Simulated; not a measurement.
# Al2O4Cu2, r2SCAN: a self-consistent calculation at fixed positions

Program: an electronic-structure code (development build), plane waves with its own PAW datasets. The cell matches entry 1537362 of the Crystallography Open Database, at 0.985 times its volume per atom.

## Input

Lengths are in Å, energies in eV and positions fractional. Keys for the starting density, mixing and convergence are left out.

```yaml
crystal:
  lattice:
    - [11.04275245, 1.29521491, 2.44118326]
    - [5.17558555, 2.76350925, 0.0]
    - [0.69158135, -1.29521491, -2.44118326]
  atoms:
    - { symbol: Al, position: [0.0, 0.5, 0.5] }
    - { symbol: Al, position: [0.5, 0.5, 0.0] }
    - { symbol: O, position: [0.12, 0.12, 0.0] }
    - { symbol: O, position: [0.62, 0.12, 0.5] }
    - { symbol: O, position: [0.38, 0.88, 0.5] }
    - { symbol: O, position: [0.88, 0.88, 0.0] }
    - { symbol: Cu, position: [0.0, 0.0, 0.0] }
    - { symbol: Cu, position: [0.5, 0.0, 0.5] }
kpoints:
  mp_grid: { grid: [4, 7, 6], shift: [0.5, 0.0, 0.5] }
magnetization:
  spin_polarized: false
scf:
  occupations: { method: cold, width: 0.197 }
hamiltonian:
  pseudopotentials: { kind: paw }
  xc: r2scan
basis:
  ecutwfc: 500
```

## Result

- Free energy: -16623.5463 eV per cell, -2077.9433 eV per atom (its zero depends on the PAW datasets)
- Energy extrapolated to zero smearing: -16623.5463 eV per cell
- Valence electrons: 68
- k-points at the start of the run: 42
- Spin: not polarised

Electrons near each atom are the smooth valence density's integral over a sphere (radii in Å: Al 1.40, O 0.95, Cu 1.40). The spheres may overlap, only waves up to 11 Å⁻¹ are summed, and the values aren't ionic charges.

| Atom | Electrons |
|---|---|
| Al 1 | 4.95 |
| Al 2 | 4.95 |
| O 3 | 5.96 |
| O 4 | 5.96 |
| O 5 | 5.96 |
| O 6 | 5.96 |
| Cu 7 | 18.44 |
| Cu 8 | 18.44 |

Long-wave Fourier components of the smooth valence density, as its integral over the cell times exp(-iG·r), in electrons:

| h k l | d, Å | Re | Im |
|---|---|---|---|
| 2 1 0 | 5.632 | 16.9 | 0.00 |
| 4 2 0 | 2.816 | 25.9 | 0.00 |
| 0 1 0 | 2.441 | 37.2 | 0.00 |
| 1 0 1 | 2.441 | 37.2 | 0.00 |
| 1 0 -1 | 2.441 | 37.2 | 0.00 |
| 2 0 0 | 2.368 | 26.8 | 0.00 |
| 1 1 -1 | 2.368 | 26.8 | 0.00 |
| 1 1 1 | 2.368 | 26.8 | 0.00 |
| 2 2 0 | 2.130 | 10.6 | 0.00 |
| 3 1 1 | 2.130 | 10.6 | 0.00 |
| 3 1 -1 | 2.130 | 10.6 | 0.00 |
| 4 1 0 | 1.992 | 13.0 | 0.00 |
| 3 2 1 | 1.992 | 13.0 | 0.00 |
| 3 2 -1 | 1.992 | 13.0 | 0.00 |

This state isn't known to be the ground state.
